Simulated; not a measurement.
# O10Ti2Ni2, PBE +U: a self-consistent calculation at fixed positions

Program: an electronic-structure code (development build), plane waves with its own PAW datasets. The cell is a known structure type with other elements put in, at an estimated volume. It was generated, and needn't be a real material.

## Input

Lengths are in Å, energies in eV and positions fractional. Keys for the starting density, mixing and convergence are left out.

```yaml
crystal:
  lattice:
    - [6.55171585, 0.0, 0.0]
    - [0.0, 6.55171585, 0.0]
    - [0.0, 0.0, 4.22840348]
  atoms:
    - { symbol: O, position: [0.25, 0.25, 0.2327], spin: 0.0 }
    - { symbol: O, position: [0.75, 0.75, 0.7673], spin: 0.0 }
    - { symbol: O, position: [0.7034, 0.4623, 0.2597], spin: 0.0 }
    - { symbol: O, position: [0.0377, 0.7034, 0.2597], spin: 0.0 }
    - { symbol: O, position: [0.7966, 0.0377, 0.2597], spin: 0.0 }
    - { symbol: O, position: [0.4623, 0.7966, 0.2597], spin: 0.0 }
    - { symbol: O, position: [0.2966, 0.5377, 0.7403], spin: 0.0 }
    - { symbol: O, position: [0.9623, 0.2966, 0.7403], spin: 0.0 }
    - { symbol: O, position: [0.2034, 0.9623, 0.7403], spin: 0.0 }
    - { symbol: O, position: [0.5377, 0.2034, 0.7403], spin: 0.0 }
    - { symbol: Ti, position: [0.25, 0.75, 0.5], spin: 0.7 }
    - { symbol: Ti, position: [0.75, 0.25, 0.5], spin: -0.7 }
    - { symbol: Ni, position: [0.25, 0.25, 0.8395], spin: 1.4 }
    - { symbol: Ni, position: [0.75, 0.75, 0.1605], spin: -1.4 }
  symmetry: { detect: false, time_reversal: true }
kpoints:
  mp_grid: { grid: [3, 3, 4], shift: [0.0, 0.0, 0.0] }
magnetization:
  spin_polarized: true
scf:
  occupations: { method: gaussian, width: 0.2261 }
hamiltonian:
  pseudopotentials: { kind: paw }
  xc: pbe
  hubbard:
    projectors: atomic
    sites:
      - { species: Ni, l: d, u: 2.88, j: 0.71 }
      - { species: Ti, l: d, u: 4.04, j: 0.66 }
basis:
  ecutwfc: 420
```

## Result

- Free energy: -22330.7543 eV per cell, -1595.0539 eV per atom (its zero depends on the PAW datasets)
- Energy extrapolated to zero smearing: -22330.6216 eV per cell
- Valence electrons: 120
- k-points at the start of the run: 19
- Spin: collinear
- Total spin moment of the cell: about 1.0 μB

Electrons near each atom are the smooth valence density's integral over a sphere (radii in Å: O 0.95, Ti 1.40, Ni 1.38). The spheres may overlap, only waves up to 11 Å⁻¹ are summed, and the values aren't ionic charges. The spin moments are the program's own, from other spheres that don't overlap.

| Atom | Electrons | Spin moment, μB |
|---|---|---|
| O 1 | 5.41 | 0.90 |
| O 2 | 5.41 | -0.91 |
| O 3 | 5.61 | 0.01 |
| O 4 | 5.61 | 0.01 |
| O 5 | 5.61 | 0.01 |
| O 6 | 5.61 | 0.01 |
| O 7 | 5.60 | 0.24 |
| O 8 | 5.60 | 0.24 |
| O 9 | 5.60 | 0.24 |
| O 10 | 5.60 | 0.24 |
| Ti 11 | 13.14 | -0.03 |
| Ti 12 | 13.14 | -0.03 |
| Ni 13 | 18.55 | 1.08 |
| Ni 14 | 18.54 | -1.18 |

Long-wave Fourier components of the smooth valence density, as its integral over the cell times exp(-iG·r), in electrons:

| h k l | d, Å | Re | Im |
|---|---|---|---|
| 1 1 0 | 4.633 | -13.3 | 0.00 |
| 1 -1 0 | 4.633 | 13.3 | 0.00 |
| 0 0 1 | 4.228 | -2.96 | -0.03 |
| 0 1 1 | 3.553 | 28.7 | 0.00 |
| 0 1 -1 | 3.553 | -28.7 | 0.00 |
| 1 0 1 | 3.553 | 28.7 | 0.00 |
| 1 0 -1 | 3.553 | -28.7 | 0.00 |
| 0 2 0 | 3.276 | -50.8 | 0.00 |
| 2 0 0 | 3.276 | -50.8 | 0.00 |
| 1 1 1 | 3.123 | -30.8 | -0.01 |
| 1 1 -1 | 3.123 | -30.8 | 0.01 |
| 1 -1 1 | 3.123 | 30.8 | 0.01 |
| 1 -1 -1 | 3.123 | 30.8 | -0.01 |
| 1 -2 0 | 2.930 | 0.00 | 0.02 |

This state isn't known to be the ground state.
